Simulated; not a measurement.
# Se4Ag6Si2, PBE: a self-consistent calculation at fixed positions

Program: an electronic-structure code (development build), plane waves with its own PAW datasets. The cell is a known structure type with other elements put in, at an estimated volume. It was generated, and needn't be a real material.

## Input

Lengths are in Å, energies in eV and positions fractional. Keys for the starting density, mixing and convergence are left out.

```yaml
crystal:
  lattice:
    - [4.303059, 0.0, 0.0]
    - [0.0, 4.452731, 0.0]
    - [0.0, 0.0, 14.452665]
  atoms:
    - { symbol: Se, position: [0.0, 0.5, 0.127] }
    - { symbol: Se, position: [0.5, 0.5, 0.627] }
    - { symbol: Se, position: [0.0, 0.5, 0.873] }
    - { symbol: Se, position: [0.5, 0.5, 0.373] }
    - { symbol: Ag, position: [0.0, 0.0, 0.315] }
    - { symbol: Ag, position: [0.5, 0.0, 0.815] }
    - { symbol: Ag, position: [0.0, 0.0, 0.685] }
    - { symbol: Ag, position: [0.5, 0.0, 0.185] }
    - { symbol: Ag, position: [0.5, 0.5, 0.0] }
    - { symbol: Ag, position: [0.0, 0.5, 0.5] }
    - { symbol: Si, position: [0.0, 0.0, 0.0] }
    - { symbol: Si, position: [0.5, 0.0, 0.5] }
kpoints:
  mp_grid: { grid: [4, 4, 2], shift: [0.0, 0.0, 0.5] }
magnetization:
  spin_polarized: false
scf:
  occupations: { method: cold, width: 0.0273 }
  lower_state_search: "off"
hamiltonian:
  pseudopotentials: { kind: paw }
  xc: pbe
basis:
  ecutwfc: 420
```

## Result

- Free energy: -68687.4697 eV per cell, -5723.9558 eV per atom (its zero depends on the PAW datasets)
- Energy extrapolated to zero smearing: -68687.4694 eV per cell
- Valence electrons: 186
- k-points at the start of the run: 9
- Spin: not polarised

Electrons near each atom are the smooth valence density's integral over a sphere (radii in Å: Se 1.40, Ag 1.40, Si 1.40). The spheres may overlap, only waves up to 11 Å⁻¹ are summed, and the values aren't ionic charges.

| Atom | Electrons |
|---|---|
| Se 1 | 14.82 |
| Se 2 | 14.82 |
| Se 3 | 14.82 |
| Se 4 | 14.82 |
| Ag 5 | 17.83 |
| Ag 6 | 17.83 |
| Ag 7 | 17.83 |
| Ag 8 | 17.83 |
| Ag 9 | 17.93 |
| Ag 10 | 17.93 |
| Si 11 | 2.73 |
| Si 12 | 2.73 |

Long-wave Fourier components of the smooth valence density, as its integral over the cell times exp(-iG·r), in electrons:

| h k l | d, Å | Re | Im |
|---|---|---|---|
| 0 0 2 | 7.226 | -8.23 | 0.00 |
| 0 1 0 | 4.453 | -17.5 | 0.00 |
| 1 0 1 | 4.124 | -14.4 | 0.00 |
| 1 0 -1 | 4.124 | -14.4 | 0.00 |
| 0 1 2 | 3.791 | -64.1 | 0.00 |
| 0 1 -2 | 3.791 | -64.1 | 0.00 |
| 0 0 4 | 3.613 | -20.2 | 0.00 |
| 1 0 3 | 3.209 | -7.55 | 0.00 |
| 1 0 -3 | 3.209 | -7.55 | 0.00 |
| 1 1 1 | 3.026 | -23.3 | 0.00 |
| 1 1 -1 | 3.026 | -23.3 | 0.00 |
| 1 -1 1 | 3.026 | -23.3 | 0.00 |
| 1 -1 -1 | 3.026 | -23.3 | 0.00 |
| 0 1 4 | 2.806 | 15.9 | 0.00 |

This state isn't known to be the ground state.
